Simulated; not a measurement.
# Pr4Tl2, r2SCAN: a self-consistent calculation at fixed positions

Program: an electronic-structure code (development build), plane waves with its own PAW datasets. The cell is a slab in vacuum. It was generated, and needn't be a real material.

## Input

Lengths are in Å, energies in eV and positions fractional. Keys for the starting density, mixing and convergence are left out.

```yaml
crystal:
  lattice:
    - [5.204406, 0.0, 0.0]
    - [-0.663072, -6.628371, 0.0]
    - [0.0, 0.0, 13.414599]
  atoms:
    - { symbol: Pr, position: [0.069972, 0.991676, 0.062789] }
    - { symbol: Pr, position: [0.084565, 0.505916, 0.061045] }
    - { symbol: Pr, position: [0.5703, 0.768475, 0.178062] }
    - { symbol: Pr, position: [0.042291, 0.272626, 0.29507] }
    - { symbol: Tl, position: [0.570238, 0.261525, 0.176095] }
    - { symbol: Tl, position: [0.034516, 0.7681, 0.301805] }
kpoints:
  mp_grid: { grid: [4, 3, 1], shift: [0.5, 0.0, 0.0] }
magnetization:
  spin_polarized: false
scf:
  occupations: { method: cold, width: 0.0164 }
hamiltonian:
  pseudopotentials: { kind: paw }
  xc: r2scan
basis:
  ecutwfc: 500
```

## Result

- Free energy: -50703.2691 eV per cell, -8450.5448 eV per atom (its zero depends on the PAW datasets)
- Energy extrapolated to zero smearing: -50703.2690 eV per cell
- Valence electrons: 78
- k-points at the start of the run: 6
- Spin: not polarised

Electrons near each atom are the smooth valence density's integral over a sphere (radii in Å: Pr 1.40, Tl 1.40). The spheres may overlap, only waves up to 11 Å⁻¹ are summed, and the values aren't ionic charges.

| Atom | Electrons |
|---|---|
| Pr 1 | 10.48 |
| Pr 2 | 10.47 |
| Pr 3 | 10.48 |
| Pr 4 | 10.40 |
| Tl 5 | 11.49 |
| Tl 6 | 11.40 |

Long-wave Fourier components of the smooth valence density, as its integral over the cell times exp(-iG·r), in electrons:

| h k l | d, Å | Re | Im |
|---|---|---|---|
| 0 0 1 | 13.415 | 26.4 | -55.6 |
| 0 0 2 | 6.707 | -16.4 | -20.3 |
| 0 1 0 | 6.628 | 0.22 | 1.25 |
| 0 1 1 | 5.942 | 0.49 | -0.78 |
| 0 1 -1 | 5.942 | -0.30 | -0.29 |
| 1 0 0 | 5.179 | 17.7 | -4.90 |
| 1 0 1 | 4.831 | 1.27 | -11.2 |
| 1 0 -1 | 4.831 | 1.78 | 5.59 |
| 0 1 2 | 4.715 | -2.08 | 0.55 |
| 0 1 -2 | 4.715 | 1.77 | 1.19 |
| 0 0 3 | 4.471 | 3.02 | -1.29 |
| 1 -1 0 | 4.293 | -0.74 | -2.24 |
| 1 0 2 | 4.099 | 8.22 | 5.15 |
| 1 0 -2 | 4.099 | 2.83 | -17.8 |

This state isn't known to be the ground state.
